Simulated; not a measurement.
# PNi3N, HSE06: a self-consistent calculation at fixed positions

Program: an electronic-structure code (development build), plane waves with its own PAW datasets. The cell is a known structure type with other elements put in, at an estimated volume. It was generated, and needn't be a real material.

## Input

Lengths are in Å, energies in eV and positions fractional. Keys for the starting density, mixing and convergence are left out.

```yaml
crystal:
  lattice:
    - [3.88631185, 0.0, 0.0]
    - [0.0, 3.88631185, 0.0]
    - [0.0, 0.0, 3.88631185]
  atoms:
    - { symbol: P, position: [0.0, 0.0, 0.0], spin: 0.0 }
    - { symbol: Ni, position: [0.0, 0.5, 0.5], spin: 2.0 }
    - { symbol: Ni, position: [0.5, 0.0, 0.5], spin: -2.0 }
    - { symbol: Ni, position: [0.5, 0.5, 0.0], spin: 2.0 }
    - { symbol: "N", position: [0.5, 0.5, 0.5], spin: 0.0 }
kpoints:
  mp_grid: { grid: [5, 5, 5], shift: [0, 0, 0] }
magnetization:
  spin_polarized: true
scf:
  occupations: { method: gaussian, width: 0.0109 }
hamiltonian:
  pseudopotentials: { kind: paw }
  xc: hse06
basis:
  ecutwfc: 420
```

## Result

- Free energy: -18652.4585 eV per cell, -3730.4917 eV per atom (its zero depends on the PAW datasets)
- Energy extrapolated to zero smearing: -18652.4584 eV per cell
- Valence electrons: 64
- k-points at the start of the run: 18
- Spin: collinear
- Total spin moment of the cell: about -0.4 μB

Electrons near each atom are the smooth valence density's integral over a sphere (radii in Å: P 1.39, Ni 1.38, N 1.02). The spheres may overlap, only waves up to 11 Å⁻¹ are summed, and the values aren't ionic charges. The spin moments are the program's own, from other spheres that don't overlap.

| Atom | Electrons | Spin moment, μB |
|---|---|---|
| P 1 | 4.30 | -0.15 |
| Ni 2 | 17.93 | 0.59 |
| Ni 3 | 17.78 | -1.26 |
| Ni 4 | 17.93 | 0.59 |
| N 5 | 5.10 | -0.15 |

Long-wave Fourier components of the smooth valence density, as its integral over the cell times exp(-iG·r), in electrons:

| h k l | d, Å | Re | Im |
|---|---|---|---|
| 0 0 1 | 3.886 | -16.3 | 0.00 |
| 0 1 0 | 3.886 | -16.5 | 0.00 |
| 1 0 0 | 3.886 | -16.3 | 0.00 |
| 0 1 1 | 2.748 | -8.44 | 0.00 |
| 0 1 -1 | 2.748 | -8.44 | 0.00 |
| 1 0 1 | 2.748 | -8.63 | 0.00 |
| 1 0 -1 | 2.748 | -8.63 | 0.00 |
| 1 1 0 | 2.748 | -8.44 | 0.00 |
| 1 -1 0 | 2.748 | -8.44 | 0.00 |
| 1 1 1 | 2.244 | 32.6 | 0.00 |
| 1 1 -1 | 2.244 | 32.6 | 0.00 |
| 1 -1 1 | 2.244 | 32.6 | 0.00 |
| 1 -1 -1 | 2.244 | 32.6 | 0.00 |
| 0 0 2 | 1.943 | 33.0 | 0.00 |

This state isn't known to be the ground state.
